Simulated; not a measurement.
# F5AgRb2V, PBE +U: a self-consistent calculation at fixed positions

Program: an electronic-structure code (development build), plane waves with its own PAW datasets. The cell is a crystal's, with a point defect. It was generated, and needn't be a real material.

## Input

Lengths are in Å, energies in eV and positions fractional. Keys for the starting density, mixing and convergence are left out.

```yaml
crystal:
  lattice:
    - [0.079586, 5.893082, 0.038054]
    - [5.790775, 0.079586, -0.059851]
    - [2.978993, 2.958477, -4.280269]
  atoms:
    - { symbol: F, position: [0.196328, 0.197754, 0.585735] }
    - { symbol: F, position: [0.77641, 0.786264, 0.452294] }
    - { symbol: Ag, position: [0.017362, 0.017049, 0.979617] }
    - { symbol: Rb, position: [0.781078, 0.2464, 0.482617] }
    - { symbol: Rb, position: [0.275982, 0.721826, 0.513019] }
    - { symbol: F, position: [0.189573, 0.208862, 0.025972] }
    - { symbol: F, position: [0.157109, 0.735863, 0.069952] }
    - { symbol: F, position: [0.763378, 0.773472, 0.999152] }
    - { symbol: V, position: [0.510477, 0.505031, 0.017225] }
kpoints:
  mp_grid: { grid: [4, 4, 4], shift: [0.5, 0.5, 0.0] }
magnetization:
  spin_polarized: true
scf:
  occupations: { method: fermi_dirac }
hamiltonian:
  pseudopotentials: { kind: paw }
  xc: pbe
  hubbard:
    projectors: all-electron-ortho-atomic
    sites: [{ species: V, l: d, u_eff: 3.73 }]
    double_counting: amf
total_charge: -2
basis:
  ecutwfc: 420
```

## Result

- Free energy: -21057.2743 eV per cell, -2339.6971 eV per atom (its zero depends on the PAW datasets)
- Energy extrapolated to zero smearing: -21057.2525 eV per cell
- Valence electrons: 87
- k-points at the start of the run: 32
- Spin: collinear
- Total spin moment of the cell: about -0.1 μB

Electrons near each atom are the smooth valence density's integral over a sphere (radii in Å: F 0.96, Ag 1.40, Rb 1.40, V 1.40). The spheres may overlap, only waves up to 11 Å⁻¹ are summed, and the values aren't ionic charges. The spin moments are the program's own, from other spheres that don't overlap.

| Atom | Electrons | Spin moment, μB |
|---|---|---|
| F 1 | 6.98 | -0.01 |
| F 2 | 6.77 | 0.00 |
| Ag 3 | 20.66 | -0.01 |
| Rb 4 | 7.59 | 0.00 |
| Rb 5 | 7.57 | 0.00 |
| F 6 | 6.93 | 0.00 |
| F 7 | 6.92 | 0.00 |
| F 8 | 6.80 | -0.01 |
| V 9 | 12.08 | -0.01 |

Eigenvalues of the Hubbard occupation matrices (spin up; spin down):

- V 9 3d: 0.02 0.04 0.07 0.95 0.97; 0.01 0.04 0.07 0.96 0.97

Long-wave Fourier components of the smooth valence density, as its integral over the cell times exp(-iG·r), in electrons:

| h k l | d, Å | Re | Im |
|---|---|---|---|
| 1 0 0 | 4.879 | 15.0 | -5.50 |
| 0 1 1 | 4.838 | 10.6 | 7.47 |
| 1 0 1 | 4.819 | 11.3 | -4.14 |
| 0 1 0 | 4.745 | 9.60 | 5.04 |
| 0 0 1 | 4.268 | 20.7 | -1.67 |
| 1 1 1 | 4.187 | 20.6 | -2.41 |
| 1 -1 0 | 4.073 | 33.3 | 1.43 |
| 1 1 2 | 2.997 | 13.5 | -3.09 |
| 1 -1 -1 | 2.983 | 26.2 | -7.45 |
| 1 1 0 | 2.981 | 14.2 | -4.02 |
| 2 0 1 | 2.946 | 25.0 | -11.0 |
| 1 -1 1 | 2.912 | 23.7 | -0.98 |
| 0 2 1 | 2.894 | 23.3 | 0.03 |
| 1 0 -1 | 2.576 | 3.91 | -5.98 |

This state isn't known to be the ground state.
